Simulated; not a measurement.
# Rh5Dy, r2SCAN: a self-consistent calculation at fixed positions

Program: an electronic-structure code (development build), plane waves with its own PAW datasets. The cell is strained, with displaced atoms. It was generated, and needn't be a real material.

## Input

Lengths are in Å, energies in eV and positions fractional. Keys for the starting density, mixing and convergence are left out.

```yaml
crystal:
  lattice:
    - [2.72066, 4.630571, 0.020958]
    - [-2.606934, 4.564911, -0.04126]
    - [0.051937, -0.009784, 4.394235]
  atoms:
    - { symbol: Rh, position: [0.332569, 0.334681, 0.00606], spin: 1.0 }
    - { symbol: Rh, position: [0.650585, 0.672026, 0.982854], spin: 1.0 }
    - { symbol: Dy, position: [0.997765, 0.997394, 0.00394], spin: 5.0 }
    - { symbol: Rh, position: [0.484257, 0.506258, 0.500701], spin: 1.0 }
    - { symbol: Rh, position: [0.505084, 0.002103, 0.507303], spin: 1.0 }
    - { symbol: Rh, position: [0.9978, 0.504731, 0.494683], spin: 1.0 }
kpoints:
  mp_grid: { grid: [4, 4, 4], shift: [0.5, 0.0, 0.0] }
magnetization:
  spin_polarized: true
scf:
  occupations: { method: gaussian, width: 0.2113 }
hamiltonian:
  pseudopotentials: { kind: paw }
  xc: r2scan
basis:
  ecutwfc: 500
```

## Result

- Free energy: -42696.0776 eV per cell, -7116.0129 eV per atom (its zero depends on the PAW datasets)
- Energy extrapolated to zero smearing: -42695.9909 eV per cell
- Valence electrons: 105
- k-points at the start of the run: 32
- Spin: collinear
- Total spin moment of the cell: about 5.1 μB

Electrons near each atom are the smooth valence density's integral over a sphere (radii in Å: Rh 1.40, Dy 1.40). The spheres may overlap, only waves up to 11 Å⁻¹ are summed, and the values aren't ionic charges. The spin moments are the program's own, from other spheres that don't overlap.

| Atom | Electrons | Spin moment, μB |
|---|---|---|
| Rh 1 | 16.30 | 0.11 |
| Rh 2 | 16.28 | 0.11 |
| Dy 3 | 17.63 | 4.86 |
| Rh 4 | 16.33 | 0.01 |
| Rh 5 | 16.32 | 0.01 |
| Rh 6 | 16.27 | 0.00 |

Long-wave Fourier components of the smooth valence density, as its integral over the cell times exp(-iG·r), in electrons:

| h k l | d, Å | Re | Im |
|---|---|---|---|
| 1 0 0 | 4.658 | -12.9 | -1.31 |
| 1 1 0 | 4.597 | -10.9 | 1.74 |
| 0 1 0 | 4.559 | -11.4 | 1.32 |
| 0 0 1 | 4.393 | 1.95 | 0.79 |
| 1 0 1 | 3.225 | 10.8 | -1.69 |
| 0 1 -1 | 3.200 | 14.7 | -0.39 |
| 1 1 -1 | 3.184 | 12.2 | -0.51 |
| 1 1 1 | 3.168 | 15.1 | -1.97 |
| 1 0 -1 | 3.167 | 13.3 | 1.84 |
| 0 1 1 | 3.128 | 11.7 | -0.06 |
| 2 1 0 | 2.685 | 20.9 | -0.11 |
| 1 -1 0 | 2.663 | 20.6 | 2.46 |
| 1 2 0 | 2.628 | 20.5 | 0.65 |
| 2 0 0 | 2.329 | 27.7 | 0.87 |

This state isn't known to be the ground state. An open f shell has many self-consistent states, and a run often ends in a higher one.
